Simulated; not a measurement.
# B3BiGe5, PBE: a self-consistent calculation at fixed positions

Program: an electronic-structure code (development build), plane waves with its own PAW datasets. The cell is a crystal's, with a point defect. It was generated, and needn't be a real material.

## Input

Lengths are in Å, energies in eV and positions fractional. Keys for the starting density, mixing and convergence are left out.

```yaml
crystal:
  lattice:
    - [4.246122, 2.947821, -0.016292]
    - [4.193033, -2.872159, -0.061825]
    - [2.146953, -0.038525, -7.352693]
  atoms:
    - { symbol: B, position: [0.714261, 0.2937, 0.498431] }
    - { symbol: B, position: [0.307298, 0.188404, 0.306142] }
    - { symbol: B, position: [0.809854, 0.692094, 0.692855] }
    - { symbol: Bi, position: [0.003139, 0.997259, 0.99901] }
    - { symbol: Ge, position: [0.401051, 0.313784, 0.449765] }
    - { symbol: Ge, position: [0.687612, 0.60334, 0.550915] }
    - { symbol: Ge, position: [0.485456, 0.095046, 0.123111] }
    - { symbol: Ge, position: [0.792182, 0.026572, 0.680231] }
    - { symbol: Ge, position: [0.971351, 0.220746, 0.314896] }
kpoints:
  mp_grid: { grid: [4, 4, 3], shift: [0.0, 0.0, 0.0] }
magnetization:
  spin_polarized: false
scf:
  occupations: { method: fermi_dirac }
  lower_state_search: "off"
hamiltonian:
  pseudopotentials: { kind: paw }
  xc: pbe
basis:
  ecutwfc: 420
```

## Result

- Free energy: -34317.0192 eV per cell, -3813.0021 eV per atom (its zero depends on the PAW datasets)
- Energy extrapolated to zero smearing: -34316.9625 eV per cell
- Valence electrons: 94
- k-points at the start of the run: 26
- Spin: not polarised

Electrons near each atom are the smooth valence density's integral over a sphere (radii in Å: B 1.15, Bi 1.40, Ge 1.40). The spheres may overlap, only waves up to 11 Å⁻¹ are summed, and the values aren't ionic charges.

| Atom | Electrons |
|---|---|
| B 1 | 4.85 |
| B 2 | 4.72 |
| B 3 | 3.80 |
| Bi 4 | 12.90 |
| Ge 5 | 13.85 |
| Ge 6 | 14.04 |
| Ge 7 | 13.56 |
| Ge 8 | 13.94 |
| Ge 9 | 13.92 |

Long-wave Fourier components of the smooth valence density, as its integral over the cell times exp(-iG·r), in electrons:

| h k l | d, Å | Re | Im |
|---|---|---|---|
| 0 0 1 | 7.332 | -17.2 | -9.07 |
| 1 0 0 | 4.771 | -0.27 | 18.5 |
| 0 1 0 | 4.673 | 20.1 | -25.7 |
| 1 0 1 | 4.323 | -7.84 | -8.90 |
| 0 1 1 | 4.308 | 2.83 | 5.06 |
| 1 1 1 | 4.070 | -4.03 | 11.1 |
| 1 1 0 | 4.039 | 1.67 | 4.99 |
| 1 0 -1 | 3.738 | 26.1 | -14.7 |
| 0 0 2 | 3.666 | 11.9 | -11.0 |
| 0 1 -1 | 3.654 | 43.8 | 7.03 |
| 1 1 2 | 3.217 | 10.8 | 9.23 |
| 0 1 2 | 3.175 | 2.42 | -7.36 |
| 1 1 -1 | 3.171 | 10.2 | -3.35 |
| 1 0 2 | 3.158 | 6.00 | 8.71 |

This state isn't known to be the ground state.
